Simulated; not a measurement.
# O4Ag2Fe2, PBE: a self-consistent calculation at fixed positions

Program: an electronic-structure code (development build), plane waves with its own PAW datasets. The cell is a known structure type with other elements put in, at an estimated volume. It was generated, and needn't be a real material.

## Input

Lengths are in Å, energies in eV and positions fractional. Keys for the starting density, mixing and convergence are left out.

```yaml
crystal:
  lattice:
    - [3.199113, 0.0, 0.0]
    - [-1.599556, 2.770516, 0.0]
    - [0.0, 0.0, 12.068086]
  atoms:
    - { symbol: O, position: [0.3333, 0.6667, 0.0892] }
    - { symbol: O, position: [0.6666, 0.3333, 0.5892] }
    - { symbol: O, position: [0.3333, 0.6667, 0.4108] }
    - { symbol: O, position: [0.6667, 0.3334, 0.9108] }
    - { symbol: Ag, position: [0.3333, 0.6667, 0.25] }
    - { symbol: Ag, position: [0.6666, 0.3333, 0.75] }
    - { symbol: Fe, position: [0.0, 0.0, 0.0] }
    - { symbol: Fe, position: [0.0, 0.0, 0.5] }
kpoints:
  mp_grid: { grid: [6, 6, 2], shift: [0.0, 0.0, 0.5] }
magnetization:
  spin_polarized: false
scf:
  occupations: { method: fermi_dirac, width: 0.0444 }
  lower_state_search: "off"
hamiltonian:
  pseudopotentials: { kind: paw }
  xc: pbe
basis:
  ecutwfc: 420
```

## Result

- Free energy: -26405.1568 eV per cell, -3300.6446 eV per atom (its zero depends on the PAW datasets)
- Energy extrapolated to zero smearing: -26405.0878 eV per cell
- Valence electrons: 94
- k-points at the start of the run: 36
- Spin: not polarised

Electrons near each atom are the smooth valence density's integral over a sphere (radii in Å: O 0.95, Ag 1.40, Fe 1.40). The spheres may overlap, only waves up to 11 Å⁻¹ are summed, and the values aren't ionic charges.

| Atom | Electrons |
|---|---|
| O 1 | 5.60 |
| O 2 | 5.60 |
| O 3 | 5.60 |
| O 4 | 5.60 |
| Ag 5 | 18.34 |
| Ag 6 | 18.34 |
| Fe 7 | 15.45 |
| Fe 8 | 15.46 |

Long-wave Fourier components of the smooth valence density, as its integral over the cell times exp(-iG·r), in electrons:

| h k l | d, Å | Re | Im |
|---|---|---|---|
| 0 0 2 | 6.034 | 4.75 | 0.00 |
| 0 0 4 | 3.017 | 37.0 | 0.00 |
| 0 1 0 | 2.771 | 1.47 | 0.00 |
| 1 0 0 | 2.771 | 1.46 | -0.01 |
| 1 -1 0 | 2.771 | 1.46 | -0.01 |
| 0 1 1 | 2.700 | 27.5 | 0.00 |
| 0 1 -1 | 2.700 | -27.6 | 0.00 |
| 1 0 1 | 2.700 | -27.5 | -0.01 |
| 1 0 -1 | 2.700 | 27.5 | 0.01 |
| 1 -1 1 | 2.700 | 27.5 | 0.01 |
| 1 -1 -1 | 2.700 | -27.5 | -0.01 |
| 0 1 2 | 2.518 | 27.8 | 0.00 |
| 0 1 -2 | 2.518 | 27.8 | 0.00 |
| 1 0 2 | 2.518 | 27.8 | 0.00 |

This state isn't known to be the ground state.
